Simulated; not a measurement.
# HfLi2Cl6, PBE: a self-consistent calculation at fixed positions

Program: an electronic-structure code (development build), plane waves with its own PAW datasets. The cell is a known structure type with other elements put in, at an estimated volume. It was generated, and needn't be a real material.

## Input

Lengths are in Å, energies in eV and positions fractional. Keys for the starting density, mixing and convergence are left out.

```yaml
crystal:
  lattice:
    - [3.081087, 5.336596, 0.0]
    - [-3.081087, 5.336596, 0.0]
    - [0.0, 0.0, 5.753535]
  atoms:
    - { symbol: Hf, position: [0.0, 0.0, 0.0] }
    - { symbol: Li, position: [0.3333, 0.3334, 0.5] }
    - { symbol: Li, position: [0.6667, 0.6666, 0.5] }
    - { symbol: Cl, position: [0.0, 0.3278, 0.2554] }
    - { symbol: Cl, position: [0.6722, 0.0, 0.2554] }
    - { symbol: Cl, position: [0.3278, 0.6722, 0.2554] }
    - { symbol: Cl, position: [0.6722, 0.3278, 0.7446] }
    - { symbol: Cl, position: [0.3278, 0.0, 0.7446] }
    - { symbol: Cl, position: [0.0, 0.6722, 0.7446] }
kpoints:
  mp_grid: { grid: [4, 4, 3], shift: [0.0, 0.0, 0.5] }
magnetization:
  spin_polarized: false
scf:
  occupations: { method: fermi_dirac, width: 0.0383 }
  lower_state_search: "off"
hamiltonian:
  pseudopotentials: { kind: paw }
  xc: pbe
basis:
  ecutwfc: 420
```

## Result

- Free energy: -22623.8047 eV per cell, -2513.7561 eV per atom (its zero depends on the PAW datasets)
- Energy extrapolated to zero smearing: -22623.8047 eV per cell
- Valence electrons: 74
- k-points at the start of the run: 17
- Spin: not polarised

Electrons near each atom are the smooth valence density's integral over a sphere (radii in Å: Hf 1.40, Li 1.40, Cl 1.28). The spheres may overlap, only waves up to 11 Å⁻¹ are summed, and the values aren't ionic charges.

| Atom | Electrons |
|---|---|
| Hf 1 | 23.80 |
| Li 2 | 2.75 |
| Li 3 | 2.75 |
| Cl 4 | 6.27 |
| Cl 5 | 6.27 |
| Cl 6 | 6.27 |
| Cl 7 | 6.27 |
| Cl 8 | 6.27 |
| Cl 9 | 6.27 |

Long-wave Fourier components of the smooth valence density, as its integral over the cell times exp(-iG·r), in electrons:

| h k l | d, Å | Re | Im |
|---|---|---|---|
| 0 0 1 | 5.753 | 16.6 | 0.00 |
| 0 1 0 | 5.337 | 20.5 | 0.00 |
| 1 0 0 | 5.337 | 20.5 | 0.00 |
| 1 1 0 | 5.337 | 20.5 | 0.00 |
| 0 1 1 | 3.913 | 21.8 | 0.00 |
| 0 1 -1 | 3.913 | 21.8 | 0.00 |
| 1 0 1 | 3.913 | 21.8 | 0.00 |
| 1 0 -1 | 3.913 | 21.8 | 0.00 |
| 1 1 1 | 3.913 | 21.8 | 0.00 |
| 1 1 -1 | 3.913 | 21.8 | 0.00 |
| 1 2 0 | 3.081 | 10.3 | 0.00 |
| 1 -1 0 | 3.081 | 10.3 | 0.00 |
| 2 1 0 | 3.081 | 10.3 | 0.00 |
| 0 0 2 | 2.877 | 0.54 | 0.00 |

This state isn't known to be the ground state.
